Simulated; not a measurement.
# Lu2Cu10, PBE: a self-consistent calculation at fixed positions

Program: an electronic-structure code (development build), plane waves with its own PAW datasets. The cell is disordered. It was generated, and needn't be a real material.

## Input

Lengths are in Å, energies in eV and positions fractional. Keys for the starting density, mixing and convergence are left out.

```yaml
crystal:
  lattice:
    - [5.493669, -0.33525, -0.318687]
    - [1.08498, 5.545817, -1.30147]
    - [-0.537313, -1.151443, 6.154708]
  atoms:
    - { symbol: Lu, position: [0.945268, 0.129863, 0.196522] }
    - { symbol: Lu, position: [0.499486, 0.318689, 0.813134] }
    - { symbol: Cu, position: [0.729855, 0.870854, 0.767034] }
    - { symbol: Cu, position: [0.783346, 0.584313, 0.188169] }
    - { symbol: Cu, position: [0.041458, 0.645364, 0.915737] }
    - { symbol: Cu, position: [0.640149, 0.463559, 0.497034] }
    - { symbol: Cu, position: [0.037669, 0.874913, 0.46762] }
    - { symbol: Cu, position: [0.224717, 0.459679, 0.172578] }
    - { symbol: Cu, position: [0.991453, 0.2209, 0.823435] }
    - { symbol: Cu, position: [0.219765, 0.542937, 0.566986] }
    - { symbol: Cu, position: [0.35746, 0.991601, 0.966707] }
    - { symbol: Cu, position: [0.464383, 0.8335, 0.426483] }
kpoints:
  mp_grid: { grid: [4, 4, 3], shift: [0.0, 0.0, 0.0] }
magnetization:
  spin_polarized: false
scf:
  occupations: { method: fermi_dirac }
  lower_state_search: "off"
hamiltonian:
  pseudopotentials: { kind: paw }
  xc: pbe
basis:
  ecutwfc: 420
```

## Result

- Free energy: -95713.6472 eV per cell, -7976.1373 eV per atom (its zero depends on the PAW datasets)
- Energy extrapolated to zero smearing: -95713.5706 eV per cell
- Valence electrons: 240
- k-points at the start of the run: 26
- Spin: not polarised

Electrons near each atom are the smooth valence density's integral over a sphere (radii in Å: Lu 1.40, Cu 1.40). The spheres may overlap, only waves up to 11 Å⁻¹ are summed, and the values aren't ionic charges.

| Atom | Electrons |
|---|---|
| Lu 1 | 23.12 |
| Lu 2 | 23.10 |
| Cu 3 | 18.83 |
| Cu 4 | 18.79 |
| Cu 5 | 18.85 |
| Cu 6 | 18.66 |
| Cu 7 | 18.75 |
| Cu 8 | 18.94 |
| Cu 9 | 18.90 |
| Cu 10 | 18.73 |
| Cu 11 | 18.52 |
| Cu 12 | 18.62 |

Long-wave Fourier components of the smooth valence density, as the integral over the cell of the density times exp(-iG·r), in electrons:

| h k l | d, Å | Re | Im |
|---|---|---|---|
| 0 0 1 | 5.710 | 6.25 | 8.90 |
| 1 0 0 | 5.440 | 18.3 | -4.35 |
| 0 1 0 | 5.262 | -16.7 | 6.93 |
| 0 1 -1 | 4.990 | 0.37 | -36.7 |
| 1 0 -1 | 4.107 | 18.8 | 13.6 |
| 1 1 -1 | 4.016 | -0.57 | 9.35 |
| 1 1 0 | 3.980 | 6.58 | 6.76 |
| 1 0 1 | 3.790 | 16.7 | -21.2 |
| 1 -1 0 | 3.611 | 8.49 | 5.50 |
| 1 -1 1 | 3.412 | -0.38 | -8.83 |
| 0 1 1 | 3.272 | 18.2 | -19.8 |
| 0 1 -2 | 3.078 | 7.55 | 8.40 |
| 0 2 -1 | 2.864 | 15.3 | -7.85 |
| 1 1 -2 | 2.861 | 4.06 | -9.29 |

This state isn't known to be the ground state.
